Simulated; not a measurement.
# Ti2Nb2O6, revPBE: a self-consistent calculation at fixed positions

Program: an electronic-structure code (development build), plane waves with its own PAW datasets. The cell is a known structure type with other elements put in, at an estimated volume. It was generated, and needn't be a real material.

## Input

Lengths are in Å, energies in eV and positions fractional. Keys for the starting density, mixing and convergence are left out.

```yaml
crystal:
  lattice:
    - [-2.578682, 3.645474, 2.586177]
    - [5.157364, 0.0, 0.0]
    - [2.578682, 3.645474, -2.586177]
  atoms:
    - { symbol: Ti, position: [0.2483, 0.9983, 0.2517] }
    - { symbol: Ti, position: [0.7517, 0.0017, 0.7483] }
    - { symbol: Nb, position: [0.5, 0.5, 0.5] }
    - { symbol: Nb, position: [0.0, 0.5, 0.0] }
    - { symbol: O, position: [0.716, 0.466, 0.784] }
    - { symbol: O, position: [0.284, 0.534, 0.216] }
    - { symbol: O, position: [0.23, 0.5, 0.73] }
    - { symbol: O, position: [0.77, 0.0, 0.27] }
    - { symbol: O, position: [0.77, 0.5, 0.27] }
    - { symbol: O, position: [0.23, 0.0, 0.73] }
kpoints:
  mp_grid: { grid: [4, 5, 4], shift: [0.0, 0.5, 0.0] }
magnetization:
  spin_polarized: false
scf:
  occupations: { method: fermi_dirac }
  lower_state_search: "off"
hamiltonian:
  pseudopotentials: { kind: paw }
  xc: revpbe
basis:
  ecutwfc: 420
```

## Result

- Free energy: -17528.8829 eV per cell, -1752.8883 eV per atom (its zero depends on the PAW datasets)
- Energy extrapolated to zero smearing: -17528.6880 eV per cell
- Valence electrons: 86
- k-points at the start of the run: 27
- Spin: not polarised

Electrons near each atom are the smooth valence density's integral over a sphere (radii in Å: Ti 1.40, Nb 1.40, O 0.95). The spheres may overlap, only waves up to 11 Å⁻¹ are summed, and the values aren't ionic charges.

| Atom | Electrons |
|---|---|
| Ti 1 | 10.68 |
| Ti 2 | 10.68 |
| Nb 3 | 14.03 |
| Nb 4 | 14.03 |
| O 5 | 6.00 |
| O 6 | 6.00 |
| O 7 | 6.00 |
| O 8 | 5.99 |
| O 9 | 6.00 |
| O 10 | 5.99 |

Long-wave Fourier components of the smooth valence density, as its integral over the cell times exp(-iG·r), in electrons:

| h k l | d, Å | Re | Im |
|---|---|---|---|
| 0 0 1 | 4.219 | -0.60 | 0.00 |
| 1 0 0 | 4.219 | 0.60 | 0.00 |
| 0 1 0 | 3.652 | -9.32 | 0.00 |
| 1 -1 -1 | 3.652 | -9.31 | 0.00 |
| 1 0 1 | 3.646 | 8.93 | 0.00 |
| 1 0 -1 | 2.586 | 15.6 | 0.00 |
| 0 1 2 | 2.580 | -16.5 | 0.00 |
| 1 1 1 | 2.580 | -16.5 | 0.00 |
| 1 -1 1 | 2.580 | -16.5 | 0.00 |
| 2 -1 0 | 2.580 | -16.5 | 0.00 |
| 1 -2 -1 | 2.579 | 16.3 | 0.00 |
| 0 1 -1 | 2.204 | -3.13 | 0.00 |
| 1 1 0 | 2.204 | 3.13 | 0.00 |
| 1 -1 -2 | 2.204 | -3.13 | 0.00 |

This state isn't known to be the ground state.
